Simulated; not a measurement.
# NaNiO2, HSE06: a self-consistent calculation at fixed positions

Program: an electronic-structure code (development build), plane waves with its own PAW datasets. The cell is a known structure type with other elements put in, at an estimated volume. It was generated, and needn't be a real material.

## Input

Lengths are in Å, energies in eV and positions fractional. Keys for the starting density, mixing and convergence are left out.

```yaml
crystal:
  lattice:
    - [0.809594, -2.886974, 0.0]
    - [0.0, 1.557, -2.562382]
    - [4.742643, 2.886974, 0.0]
  atoms:
    - { symbol: Na, position: [0.0, 0.0, 0.0] }
    - { symbol: Ni, position: [0.5, 0.5, 0.5], spin: 2.0 }
    - { symbol: O, position: [0.222, 0.778, 0.666] }
    - { symbol: O, position: [0.778, 0.222, 0.334] }
kpoints:
  mp_grid: { grid: [4, 4, 2], shift: [0, 0, 0] }
magnetization:
  spin_polarized: true
scf:
  occupations: { method: fermi_dirac }
hamiltonian:
  pseudopotentials: { kind: paw }
  xc: hse06
basis:
  ecutwfc: 420
```

## Result

The hybrid ran on the mesh above. Its free energy and density were then corrected to a 7×7×4 mesh, by adding the change that a PBE run showed between the two meshes.

- Free energy: -8458.3580 eV per cell, -2114.5895 eV per atom (its zero depends on the PAW datasets)
- Valence electrons: 39
- k-points at the start of the run: 14
- Spin: collinear
- Total spin moment of the cell: about 1.0 μB

Electrons near each atom are the smooth valence density's integral over a sphere (radii in Å: Na 1.40, Ni 1.38, O 0.95). The spheres may overlap, only waves up to 11 Å⁻¹ are summed, and the values aren't ionic charges. The spin moments are the program's own, from other spheres that don't overlap.

| Atom | Electrons | Spin moment, μB |
|---|---|---|
| Na 1 | 8.42 | 0.01 |
| Ni 2 | 18.47 | 0.98 |
| O 3 | 5.71 | -0.01 |
| O 4 | 5.71 | -0.01 |

Long-wave Fourier components of the smooth valence density, as its integral over the cell times exp(-iG·r), in electrons:

| h k l | d, Å | Re | Im |
|---|---|---|---|
| 0 0 1 | 5.276 | -13.8 | 0.00 |
| 0 0 2 | 2.638 | 14.7 | 0.00 |
| 0 1 0 | 2.562 | -4.77 | 0.00 |
| 1 0 0 | 2.562 | -4.77 | 0.00 |
| 1 -1 -1 | 2.562 | -4.76 | 0.00 |
| 1 -1 0 | 2.467 | 10.9 | 0.00 |
| 0 1 1 | 2.467 | 10.9 | 0.00 |
| 1 0 -1 | 2.467 | 10.9 | 0.00 |
| 1 0 1 | 2.171 | 22.0 | 0.00 |
| 1 -1 -2 | 2.171 | 21.9 | 0.00 |
| 0 1 -1 | 2.171 | 22.0 | 0.00 |
| 1 -1 1 | 2.008 | -0.49 | 0.00 |
| 0 1 2 | 2.008 | -0.49 | 0.00 |
| 1 0 -2 | 2.008 | -0.49 | 0.00 |

This state isn't known to be the ground state.
